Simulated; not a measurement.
# Cr7As8, a composed functional: a self-consistent calculation at fixed positions

Program: an electronic-structure code (development build), plane waves with its own PAW datasets. The cell is a known structure type with other elements put in, at an estimated volume. It was generated, and needn't be a real material.

## Input

Lengths are in Å, energies in eV and positions fractional. Keys for the starting density, mixing and convergence are left out.

```yaml
crystal:
  lattice:
    - [-0.12569, 3.546767, 5.760317]
    - [6.091166, -3.546767, 0.0]
    - [6.091166, 3.546767, 0.0]
  atoms:
    - { symbol: Cr, position: [0.0, 0.5, 0.5] }
    - { symbol: Cr, position: [0.0, 0.0, 0.5] }
    - { symbol: Cr, position: [0.0, 0.5, 0.0] }
    - { symbol: Cr, position: [0.5, 0.256, 0.244] }
    - { symbol: Cr, position: [0.5, 0.744, 0.756] }
    - { symbol: Cr, position: [0.536, 0.762, 0.226] }
    - { symbol: Cr, position: [0.464, 0.238, 0.774] }
    - { symbol: As, position: [0.244, 0.295, 0.051] }
    - { symbol: As, position: [0.756, 0.705, 0.949] }
    - { symbol: As, position: [0.252, 0.795, 0.543] }
    - { symbol: As, position: [0.748, 0.205, 0.457] }
    - { symbol: As, position: [0.262, 0.313, 0.531] }
    - { symbol: As, position: [0.738, 0.207, 0.949] }
    - { symbol: As, position: [0.738, 0.687, 0.469] }
    - { symbol: As, position: [0.262, 0.793, 0.051] }
kpoints:
  mp_grid: { grid: [3, 4, 4], shift: [0.0, 0.5, 0.5] }
magnetization:
  spin_polarized: false
scf:
  occupations: { method: fermi_dirac }
  lower_state_search: "off"
hamiltonian:
  pseudopotentials: { kind: paw }
  xc:
    exchange: { pbe: { weight: 1.0, kappa: 0.617, mu: 0.2422 } }
    correlation: lyp
basis:
  ecutwfc: 420
```

## Result

- Free energy: -62582.2235 eV per cell, -4172.1482 eV per atom (its zero depends on the PAW datasets)
- Energy extrapolated to zero smearing: -62581.8551 eV per cell
- Valence electrons: 218
- k-points at the start of the run: 24
- Spin: not polarised

Electrons near each atom are the smooth valence density's integral over a sphere (radii in Å: Cr 1.40, As 1.40). The spheres may overlap, only waves up to 11 Å⁻¹ are summed, and the values aren't ionic charges.

| Atom | Electrons |
|---|---|
| Cr 1 | 13.57 |
| Cr 2 | 13.53 |
| Cr 3 | 13.53 |
| Cr 4 | 13.58 |
| Cr 5 | 13.58 |
| Cr 6 | 13.62 |
| Cr 7 | 13.62 |
| As 8 | 14.36 |
| As 9 | 14.36 |
| As 10 | 14.32 |
| As 11 | 14.32 |
| As 12 | 14.30 |
| As 13 | 14.30 |
| As 14 | 14.30 |
| As 15 | 14.30 |

Long-wave Fourier components of the smooth valence density, as its integral over the cell times exp(-iG·r), in electrons:

| h k l | d, Å | Re | Im |
|---|---|---|---|
| 0 1 1 | 6.090 | -12.0 | 0.00 |
| 1 0 0 | 5.760 | -15.0 | 0.00 |
| 0 0 1 | 5.436 | -8.73 | 0.00 |
| 1 -1 0 | 5.436 | -8.73 | 0.00 |
| 0 1 0 | 5.387 | -14.3 | 0.00 |
| 1 0 1 | 5.387 | -14.3 | 0.00 |
| 1 -1 -1 | 4.231 | -12.1 | 0.00 |
| 1 1 1 | 4.140 | -13.6 | 0.00 |
| 1 -1 1 | 3.547 | -9.98 | 0.00 |
| 0 1 2 | 3.388 | -5.93 | 0.00 |
| 1 -2 -1 | 3.388 | -5.93 | 0.00 |
| 0 2 1 | 3.352 | -10.7 | 0.00 |
| 1 1 2 | 3.352 | -10.7 | 0.00 |
| 1 0 -1 | 3.271 | -13.4 | 0.00 |

This state isn't known to be the ground state.
